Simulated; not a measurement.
# Mo6CaSe8, PBE: a self-consistent calculation at fixed positions

Program: an electronic-structure code (development build), plane waves with its own PAW datasets. The cell is a crystal's, with a point defect. It was generated, and needn't be a real material.

## Input

Lengths are in Å, energies in eV and positions fractional. Keys for the starting density, mixing and convergence are left out.

```yaml
crystal:
  lattice:
    - [4.907314, 2.818933, 4.055999]
    - [-5.018035, 2.957496, 4.093649]
    - [0.064638, -5.730699, 4.042467]
  atoms:
    - { symbol: Mo, position: [0.412533, 0.56346, 0.235551], spin: 2.0 }
    - { symbol: Mo, position: [0.213661, 0.415566, 0.551092], spin: -2.0 }
    - { symbol: Mo, position: [0.547709, 0.232274, 0.418769], spin: -2.0 }
    - { symbol: Mo, position: [0.589534, 0.430354, 0.755886], spin: 2.0 }
    - { symbol: Mo, position: [0.761015, 0.56362, 0.447851], spin: -2.0 }
    - { symbol: Mo, position: [0.457684, 0.777499, 0.570396], spin: -2.0 }
    - { symbol: Ca, position: [0.993524, 0.99833, 0.004137] }
    - { symbol: Se, position: [0.752165, 0.372575, 0.121005] }
    - { symbol: Se, position: [0.120077, 0.765106, 0.367398] }
    - { symbol: Se, position: [0.377041, 0.125329, 0.758862] }
    - { symbol: Se, position: [0.247259, 0.634158, 0.903916] }
    - { symbol: Se, position: [0.88092, 0.242261, 0.616974] }
    - { symbol: Se, position: [0.65005, 0.877879, 0.24927] }
    - { symbol: Se, position: [0.227159, 0.225889, 0.223218] }
    - { symbol: Se, position: [0.779199, 0.786561, 0.766488] }
kpoints:
  mp_grid: { grid: [3, 3, 3], shift: [0.5, 0.0, 0.0] }
magnetization:
  spin_polarized: true
scf:
  occupations: { method: cold, width: 0.1104 }
hamiltonian:
  pseudopotentials: { kind: paw }
  xc: pbe
total_charge: -1
basis:
  ecutwfc: 420
```

## Result

- Free energy: -75302.5873 eV per cell, -5020.1725 eV per atom (its zero depends on the PAW datasets)
- Energy extrapolated to zero smearing: -75302.5885 eV per cell
- Valence electrons: 223
- k-points at the start of the run: 14
- Spin: collinear, with every site's spin moment under 0.01 μB

Electrons near each atom are the smooth valence density's integral over a sphere (radii in Å: Mo 1.40, Ca 1.40, Se 1.40). The spheres may overlap, only waves up to 11 Å⁻¹ are summed, and the values aren't ionic charges.

| Atom | Electrons |
|---|---|
| Mo 1 | 12.57 |
| Mo 2 | 12.48 |
| Mo 3 | 12.60 |
| Mo 4 | 12.57 |
| Mo 5 | 12.64 |
| Mo 6 | 12.50 |
| Ca 7 | 8.46 |
| Se 8 | 15.09 |
| Se 9 | 15.02 |
| Se 10 | 15.06 |
| Se 11 | 15.00 |
| Se 12 | 15.15 |
| Se 13 | 15.05 |
| Se 14 | 15.12 |
| Se 15 | 15.09 |

Long-wave Fourier components of the smooth valence density, as its integral over the cell times exp(-iG·r), in electrons:

| h k l | d, Å | Re | Im |
|---|---|---|---|
| 0 1 0 | 7.119 | -24.1 | -1.92 |
| 0 0 1 | 7.012 | -28.4 | -3.74 |
| 1 0 0 | 6.962 | -24.9 | 2.64 |
| 0 1 -1 | 5.032 | 6.57 | 0.03 |
| 1 1 0 | 4.994 | 7.03 | 1.93 |
| 1 0 1 | 4.969 | 4.38 | -4.62 |
| 1 -1 0 | 4.961 | 9.51 | -0.57 |
| 0 1 1 | 4.960 | 8.95 | 4.35 |
| 1 0 -1 | 4.912 | 12.4 | -2.90 |
| 1 -1 1 | 4.086 | 10.8 | -1.34 |
| 1 1 -1 | 4.071 | 12.1 | 6.89 |
| 1 1 1 | 4.064 | 13.8 | 0.90 |
| 1 -1 -1 | 4.015 | 6.68 | 1.00 |
| 0 2 0 | 3.559 | -35.6 | 6.06 |

This state isn't known to be the ground state.
